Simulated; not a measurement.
# SnSb, r2SCAN: a self-consistent calculation at fixed positions

Program: an electronic-structure code (development build), plane waves with its own PAW datasets. The cell is a known structure type with other elements put in, then strained and with its atoms displaced. It was generated, and needn't be a real material.

## Input

Lengths are in Å, energies in eV and positions fractional. Keys for the starting density, mixing and convergence are left out.

```yaml
crystal:
  lattice:
    - [0.000438, 3.209508, 3.210416]
    - [3.209367, 0.000724, 3.21013]
    - [3.20971, 3.209565, 0.000381]
  atoms:
    - { symbol: Sn, position: [0.956976, 0.057859, 0.94691] }
    - { symbol: Sb, position: [0.222001, 0.211719, 0.278058] }
kpoints:
  mp_grid: { grid: [5, 5, 5], shift: [0.0, 0.0, 0.0] }
magnetization:
  spin_polarized: false
scf:
  occupations: { method: gaussian, width: 0.2535 }
  lower_state_search: "off"
hamiltonian:
  pseudopotentials: { kind: paw }
  xc: r2scan
basis:
  ecutwfc: 500
```

## Result

- Free energy: -12536.5875 eV per cell, -6268.2937 eV per atom (its zero depends on the PAW datasets)
- Energy extrapolated to zero smearing: -12536.5703 eV per cell
- Valence electrons: 29
- k-points at the start of the run: 63
- Spin: not polarised

Electrons near each atom are the smooth valence density's integral over a sphere (radii in Å: Sn 1.40, Sb 1.40). The spheres may overlap, only waves up to 11 Å⁻¹ are summed, and the values aren't ionic charges.

| Atom | Electrons |
|---|---|
| Sn 1 | 12.37 |
| Sb 2 | 13.27 |

Long-wave Fourier components of the smooth valence density, as the integral over the cell of the density times exp(-iG·r), in electrons:

| h k l | d, Å | Re | Im |
|---|---|---|---|
| 1 1 1 | 3.707 | 6.79 | 12.3 |
| 0 0 1 | 3.706 | 7.16 | -7.09 |
| 1 0 0 | 3.706 | 11.0 | -7.68 |
| 0 1 0 | 3.705 | 11.4 | -13.4 |
| 1 1 0 | 3.210 | 0.00 | -4.58 |
| 0 1 1 | 3.209 | -0.75 | -0.86 |
| 1 0 1 | 3.209 | -2.28 | 4.88 |
| 2 1 1 | 2.270 | 11.5 | 5.73 |
| 1 2 1 | 2.270 | 12.1 | 2.36 |
| 1 0 -1 | 2.270 | 12.4 | 1.95 |
| 1 1 2 | 2.270 | 11.9 | 3.75 |
| 0 1 -1 | 2.269 | 10.9 | -1.21 |
| 1 -1 0 | 2.269 | 11.7 | 3.21 |
| 2 2 1 | 1.936 | 8.33 | -3.70 |

This state isn't known to be the ground state.
